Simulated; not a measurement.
# Os5Gd, PBE: a self-consistent calculation at fixed positions

Program: an electronic-structure code (development build), plane waves with its own PAW datasets. The cell is a known structure type with other elements put in, then strained and with its atoms displaced. It was generated, and needn't be a real material.

## Input

Lengths are in Å, energies in eV and positions fractional. Keys for the starting density, mixing and convergence are left out.

```yaml
crystal:
  lattice:
    - [5.059099, -0.021601, -0.016421]
    - [-2.548257, 4.339489, -0.014913]
    - [-0.013504, -0.021958, 4.131338]
  atoms:
    - { symbol: Os, position: [0.534609, 0.020992, 0.508119] }
    - { symbol: Os, position: [0.472153, 0.496114, 0.514412] }
    - { symbol: Os, position: [0.016997, 0.513051, 0.498395] }
    - { symbol: Os, position: [0.337018, 0.656497, 0.99321] }
    - { symbol: Os, position: [0.663663, 0.33693, 0.013976] }
    - { symbol: Gd, position: [0.996802, 0.997242, 0.007561] }
kpoints:
  mp_grid: { grid: [4, 4, 4], shift: [0.0, 0.0, 0.5] }
magnetization:
  spin_polarized: false
scf:
  occupations: { method: fermi_dirac }
  lower_state_search: "off"
hamiltonian:
  pseudopotentials: { kind: paw }
  xc: pbe
basis:
  ecutwfc: 420
```

## Result

- Free energy: -66244.3692 eV per cell, -11040.7282 eV per atom (its zero depends on the PAW datasets)
- Energy extrapolated to zero smearing: -66243.9874 eV per cell
- Valence electrons: 98
- k-points at the start of the run: 32
- Spin: not polarised

Electrons near each atom are the smooth valence density's integral over a sphere (radii in Å: Os 1.40, Gd 1.40). The spheres may overlap, only waves up to 11 Å⁻¹ are summed, and the values aren't ionic charges.

| Atom | Electrons |
|---|---|
| Os 1 | 15.62 |
| Os 2 | 15.73 |
| Os 3 | 15.68 |
| Os 4 | 15.58 |
| Os 5 | 15.45 |
| Gd 6 | 16.15 |

Long-wave Fourier components of the smooth valence density, as its integral over the cell times exp(-iG·r), in electrons:

| h k l | d, Å | Re | Im |
|---|---|---|---|
| 1 -1 0 | 4.384 | -9.23 | 3.45 |
| 1 0 0 | 4.351 | -10.5 | -0.49 |
| 0 1 0 | 4.328 | -11.4 | -0.92 |
| 0 0 1 | 4.131 | 1.52 | 0.38 |
| 1 0 -1 | 3.013 | 8.81 | 2.48 |
| 1 -1 -1 | 3.007 | 12.9 | -2.30 |
| 1 -1 1 | 3.006 | 10.4 | -2.00 |
| 0 1 -1 | 3.005 | 10.8 | 1.25 |
| 1 0 1 | 2.980 | 10.8 | -0.84 |
| 0 1 1 | 2.973 | 8.87 | 0.10 |
| 2 -1 0 | 2.529 | 16.3 | -3.79 |
| 1 -2 0 | 2.516 | 16.1 | -1.74 |
| 1 1 0 | 2.497 | 16.4 | 5.96 |
| 2 -2 0 | 2.192 | 17.7 | 0.88 |

This state isn't known to be the ground state.
